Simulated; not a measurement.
# Sc3Ag3Sn3, PBE: a self-consistent calculation at fixed positions

Program: an electronic-structure code (development build), plane waves with its own PAW datasets. The cell matches entry 4307156 of the Crystallography Open Database, at 1.005 times its volume per atom.

## Input

Lengths are in Å, energies in eV and positions fractional. Keys for the starting density, mixing and convergence are left out.

```yaml
crystal:
  lattice:
    - [3.546387, 6.14252, 0.0]
    - [-3.546387, 6.14252, 0.0]
    - [0.0, 0.0, 4.345601]
  atoms:
    - { symbol: Sc, position: [0.5618, 0.4382, 0.5] }
    - { symbol: Sc, position: [0.4382, 0.0, 0.5] }
    - { symbol: Sc, position: [0.0, 0.5618, 0.5] }
    - { symbol: Ag, position: [0.2434, 0.7566, 0.0] }
    - { symbol: Ag, position: [0.7566, 0.0, 0.0] }
    - { symbol: Ag, position: [0.0, 0.2434, 0.0] }
    - { symbol: Sn, position: [0.6667, 0.6666, 0.0] }
    - { symbol: Sn, position: [0.3333, 0.3334, 0.0] }
    - { symbol: Sn, position: [0.0, 0.0, 0.5] }
kpoints:
  mp_grid: { grid: [3, 3, 4], shift: [0.0, 0.0, 0.0] }
magnetization:
  spin_polarized: false
scf:
  occupations: { method: gaussian, width: 0.0601 }
  lower_state_search: "off"
hamiltonian:
  pseudopotentials: { kind: paw }
  xc: pbe
basis:
  ecutwfc: 420
```

## Result

- Free energy: -47255.8188 eV per cell, -5250.6465 eV per atom (its zero depends on the PAW datasets)
- Energy extrapolated to zero smearing: -47255.8140 eV per cell
- Valence electrons: 132
- k-points at the start of the run: 12
- Spin: not polarised

Electrons near each atom are the smooth valence density's integral over a sphere (radii in Å: Sc 1.40, Ag 1.40, Sn 1.40). The spheres may overlap, only waves up to 11 Å⁻¹ are summed, and the values aren't ionic charges.

| Atom | Electrons |
|---|---|
| Sc 1 | 9.43 |
| Sc 2 | 9.43 |
| Sc 3 | 9.43 |
| Ag 4 | 18.21 |
| Ag 5 | 18.21 |
| Ag 6 | 18.21 |
| Sn 7 | 12.51 |
| Sn 8 | 12.51 |
| Sn 9 | 12.43 |

Long-wave Fourier components of the smooth valence density, as its integral over the cell times exp(-iG·r), in electrons:

| h k l | d, Å | Re | Im |
|---|---|---|---|
| 0 1 0 | 6.143 | 10.5 | 0.00 |
| 1 0 0 | 6.143 | 10.5 | 0.00 |
| 1 1 0 | 6.143 | 10.5 | 0.00 |
| 0 0 1 | 4.346 | 32.6 | 0.00 |
| 0 1 1 | 3.548 | 2.64 | 0.00 |
| 0 1 -1 | 3.548 | 2.64 | 0.00 |
| 1 0 1 | 3.548 | 2.65 | 0.00 |
| 1 0 -1 | 3.548 | 2.65 | 0.00 |
| 1 1 1 | 3.548 | 2.65 | 0.00 |
| 1 1 -1 | 3.548 | 2.65 | 0.00 |
| 1 -1 0 | 3.546 | 7.07 | 16.5 |
| 1 2 0 | 3.546 | 7.07 | 16.5 |
| 2 1 0 | 3.546 | 7.07 | -16.5 |
| 0 2 0 | 3.071 | 2.69 | 0.00 |

This state isn't known to be the ground state.
